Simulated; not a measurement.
# Ca3LuTl4, r2SCAN: a self-consistent calculation at fixed positions

Program: an electronic-structure code (development build), plane waves with its own PAW datasets. The cell is a crystal's, with a point defect. It was generated, and needn't be a real material.

## Input

Lengths are in Å, energies in eV and positions fractional. Keys for the starting density, mixing and convergence are left out.

```yaml
crystal:
  lattice:
    - [3.727274, 0.048056, -3.867181]
    - [-0.012814, 7.707665, -0.108925]
    - [3.626333, -0.060869, 3.766241]
  atoms:
    - { symbol: Ca, position: [0.005179, 0.981988, 0.955633] }
    - { symbol: Ca, position: [0.986264, 0.459854, 0.00568] }
    - { symbol: Ca, position: [0.528169, 0.995143, 0.539497] }
    - { symbol: Lu, position: [0.496197, 0.512101, 0.498544] }
    - { symbol: Tl, position: [0.021627, 0.279825, 0.475781] }
    - { symbol: Tl, position: [0.014857, 0.758669, 0.54925] }
    - { symbol: Tl, position: [0.498383, 0.250138, 0.987377] }
    - { symbol: Tl, position: [0.564374, 0.736063, 0.989314] }
kpoints:
  mp_grid: { grid: [4, 3, 4], shift: [0.0, 0.5, 0.5] }
magnetization:
  spin_polarized: false
scf:
  occupations: { method: methfessel_paxton, width: 0.1972 }
  lower_state_search: "off"
hamiltonian:
  pseudopotentials: { kind: paw }
  xc: r2scan
basis:
  ecutwfc: 500
```

## Result

- Free energy: -66045.6340 eV per cell, -8255.7042 eV per atom (its zero depends on the PAW datasets)
- Energy extrapolated to zero smearing: -66045.6346 eV per cell
- Valence electrons: 107
- k-points at the start of the run: 24
- Spin: not polarised

Electrons near each atom are the smooth valence density's integral over a sphere (radii in Å: Ca 1.40, Lu 1.40, Tl 1.40). The spheres may overlap, only waves up to 11 Å⁻¹ are summed, and the values aren't ionic charges.

| Atom | Electrons |
|---|---|
| Ca 1 | 8.50 |
| Ca 2 | 8.51 |
| Ca 3 | 8.44 |
| Lu 4 | 22.74 |
| Tl 5 | 11.43 |
| Tl 6 | 11.45 |
| Tl 7 | 11.41 |
| Tl 8 | 11.43 |

Long-wave Fourier components of the smooth valence density, as its integral over the cell times exp(-iG·r), in electrons:

| h k l | d, Å | Re | Im |
|---|---|---|---|
| 0 1 0 | 7.705 | -16.6 | 0.95 |
| 1 0 0 | 5.367 | -12.9 | 2.94 |
| 0 0 1 | 5.224 | -13.1 | 6.74 |
| 1 1 0 | 4.440 | 8.93 | -0.97 |
| 0 1 -1 | 4.369 | 18.1 | -7.23 |
| 1 -1 0 | 4.369 | 16.9 | 2.58 |
| 0 1 1 | 4.280 | 9.08 | 1.93 |
| 0 2 0 | 3.853 | 4.10 | 4.89 |
| 1 0 -1 | 3.814 | 5.63 | 4.70 |
| 1 0 1 | 3.676 | 5.06 | 5.08 |
| 1 1 -1 | 3.458 | -9.46 | -2.01 |
| 1 -1 -1 | 3.381 | -11.9 | -4.56 |
| 1 -1 1 | 3.323 | -4.45 | -3.60 |
| 1 1 1 | 3.312 | -17.3 | -0.33 |

This state isn't known to be the ground state.
